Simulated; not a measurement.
# K2Li2Se2, a composed functional: a self-consistent calculation at fixed positions

Program: an electronic-structure code (development build), plane waves with its own PAW datasets. The cell is a known structure type with other elements put in, then strained and with its atoms displaced. It was generated, and needn't be a real material.

## Input

Lengths are in Å, energies in eV and positions fractional. Keys for the starting density, mixing and convergence are left out.

```yaml
crystal:
  lattice:
    - [2.760288, 4.759779, -0.042557]
    - [-2.732891, 4.743961, -0.002723]
    - [-0.065421, -0.042934, 8.896531]
  atoms:
    - { symbol: K, position: [0.960175, 0.030157, 0.030124] }
    - { symbol: K, position: [0.894878, 0.992027, 0.445972] }
    - { symbol: Li, position: [0.737555, 0.592401, 0.292275] }
    - { symbol: Li, position: [0.331531, 0.335937, 0.726903] }
    - { symbol: Se, position: [0.383071, 0.295864, 0.291308] }
    - { symbol: Se, position: [0.682216, 0.714266, 0.723374] }
kpoints:
  mp_grid: { grid: [4, 4, 2], shift: [0.5, 0.5, 0.5] }
magnetization:
  spin_polarized: false
scf:
  occupations: { method: fermi_dirac, width: 0.0138 }
  lower_state_search: "off"
hamiltonian:
  pseudopotentials: { kind: paw }
  xc: { exchange: rpw86, correlation: vwn5 }
basis:
  ecutwfc: 420
```

## Result

- Free energy: -14658.4191 eV per cell, -2443.0698 eV per atom (its zero depends on the PAW datasets)
- Energy extrapolated to zero smearing: -14658.4191 eV per cell
- Valence electrons: 56
- k-points at the start of the run: 16
- Spin: not polarised

Electrons near each atom are the smooth valence density's integral over a sphere (radii in Å: K 1.40, Li 1.40, Se 1.40). The spheres may overlap, only waves up to 11 Å⁻¹ are summed, and the values aren't ionic charges.

| Atom | Electrons |
|---|---|
| K 1 | 7.78 |
| K 2 | 7.87 |
| Li 3 | 2.26 |
| Li 4 | 2.23 |
| Se 5 | 14.95 |
| Se 6 | 14.87 |

Long-wave Fourier components of the smooth valence density, as the integral over the cell of the density times exp(-iG·r), in electrons:

| h k l | d, Å | Re | Im |
|---|---|---|---|
| 0 0 1 | 8.896 | -7.34 | -3.77 |
| 1 0 0 | 4.767 | -5.30 | 9.41 |
| 1 1 0 | 4.752 | -7.22 | 8.94 |
| 0 1 0 | 4.744 | 3.49 | -1.36 |
| 0 0 2 | 4.448 | -17.1 | 4.41 |
| 1 0 -1 | 4.233 | 20.0 | -2.59 |
| 1 1 -1 | 4.208 | -12.1 | 2.68 |
| 0 1 1 | 4.199 | -20.0 | -2.36 |
| 1 1 1 | 4.175 | 22.5 | -12.7 |
| 0 1 -1 | 4.172 | 24.3 | 1.49 |
| 1 0 1 | 4.172 | -10.1 | -1.68 |
| 1 0 -2 | 3.281 | 16.9 | 2.36 |
| 1 1 -2 | 3.263 | 31.0 | -0.52 |
| 0 1 2 | 3.257 | 24.2 | -0.90 |

This state isn't known to be the ground state.
